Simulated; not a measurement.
# Cu3Y5P3, PBE: a self-consistent calculation at fixed positions

Program: an electronic-structure code (development build), plane waves with its own PAW datasets. The system is an isolated atom, molecule or cluster in a periodic box.

## Input

Lengths are in Å, energies in eV and positions fractional. Keys for the starting density, mixing and convergence are left out.

```yaml
crystal:
  lattice:
    - [15.193799, 0.0, 0.0]
    - [0.0, 15.193799, 0.0]
    - [0.0, 0.0, 15.193799]
  atoms:
    - { symbol: Cu, position: [0.5, 0.5, 0.5] }
    - { symbol: "Y", position: [0.500012545, 0.355137388, 0.374573253] }
    - { symbol: P, position: [0.50002509, 0.644840883, 0.499540225] }
    - { symbol: "Y", position: [0.374564275, 0.572420442, 0.625518702] }
    - { symbol: "Y", position: [0.374564275, 0.572420442, 0.374573253] }
    - { symbol: Cu, position: [0.37455173, 0.717283053, 0.5] }
    - { symbol: "Y", position: [0.625460815, 0.572420442, 0.625518702] }
    - { symbol: P, position: [0.37457682, 0.42755783, 0.499540225] }
    - { symbol: P, position: [0.625473359, 0.42755783, 0.499540225] }
    - { symbol: "Y", position: [0.625460815, 0.572420442, 0.374573253] }
    - { symbol: Cu, position: [0.37455173, 0.282716947, 0.5] }
kpoints:
  mp_grid: { grid: [1, 1, 1], shift: [0.0, 0.0, 0.0] }
magnetization:
  spin_polarized: false
scf:
  occupations: { method: gaussian, width: 0.062 }
  lower_state_search: "off"
hamiltonian:
  pseudopotentials: { kind: paw }
  xc: pbe
total_charge: -1
basis:
  ecutwfc: 420
```

## Result

- Free energy: -41379.0040 eV per cell, -3761.7276 eV per atom (its zero depends on the PAW datasets)
- Energy extrapolated to zero smearing: -41378.9797 eV per cell
- Valence electrons: 128
- k-points at the start of the run: 1
- Spin: not polarised

Electrons near each atom are the smooth valence density's integral over a sphere (radii in Å: Cu 1.40, Y 1.40, P 1.39). The spheres may overlap, only waves up to 11 Å⁻¹ are summed, and the values aren't ionic charges.

| Atom | Electrons |
|---|---|
| Cu 1 | 19.24 |
| Y 2 | 8.77 |
| P 3 | 4.73 |
| Y 4 | 8.77 |
| Y 5 | 8.79 |
| Cu 6 | 18.41 |
| Y 7 | 8.76 |
| P 8 | 4.67 |
| P 9 | 4.46 |
| Y 10 | 8.78 |
| Cu 11 | 18.33 |

Long-wave Fourier components of the smooth valence density, as its integral over the cell times exp(-iG·r), in electrons:

| h k l | d, Å | Re | Im |
|---|---|---|---|
| 0 0 1 | 15.194 | -109 | -7.45 |
| 0 1 0 | 15.194 | -82.8 | 9.75 |
| 1 0 0 | 15.194 | -97.8 | -26.8 |
| 0 1 1 | 10.744 | 62.0 | -1.94 |
| 0 1 -1 | 10.744 | 73.4 | -10.9 |
| 1 0 1 | 10.744 | 83.6 | 33.7 |
| 1 0 -1 | 10.744 | 83.7 | 19.3 |
| 1 1 0 | 10.744 | 65.0 | -0.17 |
| 1 -1 0 | 10.744 | 64.9 | 10.6 |
| 1 1 1 | 8.772 | -48.6 | -5.67 |
| 1 1 -1 | 8.772 | -59.4 | 2.80 |
| 1 -1 1 | 8.772 | -59.2 | -13.5 |
| 1 -1 -1 | 8.772 | -48.3 | -4.62 |
| 0 0 2 | 7.597 | 68.1 | 9.46 |

This state isn't known to be the ground state.
